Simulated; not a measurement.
# BrBi2O4Yb, PBE: a self-consistent calculation at fixed positions

Program: an electronic-structure code (development build), plane waves with its own PAW datasets. The cell is strained, with displaced atoms. It was generated, and needn't be a real material.

## Input

Lengths are in Å, energies in eV and positions fractional. Keys for the starting density, mixing and convergence are left out.

```yaml
crystal:
  lattice:
    - [3.778438, -0.006994, 0.029229]
    - [-0.006994, 3.864785, -0.104311]
    - [0.069334, -0.247437, 9.09517]
  atoms:
    - { symbol: Br, position: [0.966989, 0.995634, 0.490086] }
    - { symbol: Bi, position: [0.51216, 0.471183, 0.713997] }
    - { symbol: Bi, position: [0.549191, 0.460094, 0.26382] }
    - { symbol: O, position: [0.507721, 0.002711, 0.838824] }
    - { symbol: O, position: [0.018956, 0.493795, 0.843931] }
    - { symbol: O, position: [0.504027, 0.00647, 0.15256] }
    - { symbol: O, position: [0.990703, 0.530006, 0.155796] }
    - { symbol: Yb, position: [0.019153, 0.040917, 0.996899] }
kpoints:
  mp_grid: { grid: [5, 5, 2], shift: [0.0, 0.0, 0.5] }
magnetization:
  spin_polarized: true
scf:
  occupations: { method: fermi_dirac }
hamiltonian:
  pseudopotentials: { kind: paw }
  xc: pbe
basis:
  ecutwfc: 420
```

## Result

- Free energy: -43644.2805 eV per cell, -5455.5351 eV per atom (its zero depends on the PAW datasets)
- Energy extrapolated to zero smearing: -43644.1977 eV per cell
- Valence electrons: 85
- k-points at the start of the run: 25
- Spin: collinear
- Total spin moment of the cell: about 0.9 μB

Electrons near each atom are the smooth valence density's integral over a sphere (radii in Å: Br 1.40, Bi 1.40, O 0.95, Yb 1.40). The spheres may overlap, only waves up to 11 Å⁻¹ are summed, and the values aren't ionic charges. The spin moments are the program's own, from other spheres that don't overlap.

| Atom | Electrons | Spin moment, μB |
|---|---|---|
| Br 1 | 6.10 | 0.01 |
| Bi 2 | 12.76 | 0.00 |
| Bi 3 | 13.12 | 0.00 |
| O 4 | 5.69 | 0.05 |
| O 5 | 5.69 | 0.05 |
| O 6 | 5.76 | 0.03 |
| O 7 | 5.78 | 0.03 |
| Yb 8 | 22.02 | 0.76 |

Long-wave Fourier components of the smooth valence density, as its integral over the cell times exp(-iG·r), in electrons:

| h k l | d, Å | Re | Im |
|---|---|---|---|
| 0 0 1 | 9.084 | 25.0 | -0.08 |
| 0 0 2 | 4.542 | -4.19 | -1.68 |
| 0 1 0 | 3.861 | 3.20 | -8.28 |
| 1 0 0 | 3.778 | 3.49 | 2.32 |
| 0 1 -1 | 3.624 | 16.3 | -4.14 |
| 1 0 1 | 3.507 | 19.7 | -3.46 |
| 0 1 1 | 3.486 | 16.7 | -3.53 |
| 1 0 -1 | 3.470 | 14.2 | -3.02 |
| 0 0 3 | 3.028 | 2.76 | 1.17 |
| 0 1 -2 | 3.023 | 32.5 | -3.86 |
| 1 0 2 | 2.927 | 33.3 | -1.00 |
| 1 0 -2 | 2.883 | 31.8 | -7.21 |
| 0 1 2 | 2.866 | 32.2 | 1.47 |
| 1 -1 0 | 2.704 | 13.5 | -3.25 |

This state isn't known to be the ground state.
